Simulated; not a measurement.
# Cd4S4Se, r2SCAN: a self-consistent calculation at fixed positions

Program: an electronic-structure code (development build), plane waves with its own PAW datasets. The cell is a crystal's, with a point defect. It was generated, and needn't be a real material.

## Input

Lengths are in Å, energies in eV and positions fractional. Keys for the starting density, mixing and convergence are left out.

```yaml
crystal:
  lattice:
    - [-3.036754, 5.915562, 2.996638]
    - [3.004354, -3.010418, 6.06615]
    - [3.045813, 2.980223, -0.035826]
  atoms:
    - { symbol: Cd, position: [0.028572, 0.012659, 0.98334] }
    - { symbol: Cd, position: [0.002631, 0.497664, 0.495264] }
    - { symbol: Cd, position: [0.471731, 0.747275, 0.775586] }
    - { symbol: Cd, position: [0.503095, 0.254331, 0.22719] }
    - { symbol: S, position: [0.133144, 0.189515, 0.421958] }
    - { symbol: S, position: [0.125567, 0.708671, 0.94113] }
    - { symbol: S, position: [0.614425, 0.956969, 0.212239] }
    - { symbol: S, position: [0.610863, 0.445898, 0.701485] }
    - { symbol: Se, position: [0.765675, 0.142391, 0.656176] }
kpoints:
  mp_grid: { grid: [3, 3, 5], shift: [0.5, 0.5, 0.5] }
magnetization:
  spin_polarized: false
scf:
  occupations: { method: fermi_dirac }
hamiltonian:
  pseudopotentials: { kind: paw }
  xc: r2scan
basis:
  ecutwfc: 500
```

## Result

- Free energy: -42175.6758 eV per cell, -4686.1862 eV per atom (its zero depends on the PAW datasets)
- Energy extrapolated to zero smearing: -42175.5989 eV per cell
- Valence electrons: 120
- k-points at the start of the run: 23
- Spin: not polarised

Electrons near each atom are the smooth valence density's integral over a sphere (radii in Å: Cd 1.40, S 1.32, Se 1.40). The spheres may overlap, only waves up to 11 Å⁻¹ are summed, and the values aren't ionic charges.

| Atom | Electrons |
|---|---|
| Cd 1 | 18.71 |
| Cd 2 | 18.58 |
| Cd 3 | 18.74 |
| Cd 4 | 18.77 |
| S 5 | 5.40 |
| S 6 | 5.37 |
| S 7 | 5.31 |
| S 8 | 5.32 |
| Se 9 | 15.05 |

Long-wave Fourier components of the smooth valence density, as its integral over the cell times exp(-iG·r), in electrons:

| h k l | d, Å | Re | Im |
|---|---|---|---|
| 0 1 0 | 7.304 | 9.11 | -13.4 |
| 1 0 0 | 6.931 | 0.60 | 7.46 |
| 1 -1 0 | 5.510 | -12.6 | 7.57 |
| 1 1 0 | 4.653 | 15.1 | 3.59 |
| 0 0 1 | 4.104 | -2.42 | 11.3 |
| 1 0 1 | 4.041 | -12.7 | -7.87 |
| 0 2 0 | 3.652 | -2.76 | -13.7 |
| 0 1 1 | 3.647 | 2.90 | 12.2 |
| 1 -1 1 | 3.620 | -1.95 | -14.2 |
| 0 1 -1 | 3.512 | 46.8 | 9.46 |
| 1 -2 0 | 3.481 | 44.2 | 13.1 |
| 2 0 0 | 3.465 | 45.6 | -11.7 |
| 1 1 1 | 3.457 | 48.6 | 17.7 |
| 2 -1 0 | 3.357 | -4.76 | -10.6 |

This state isn't known to be the ground state.
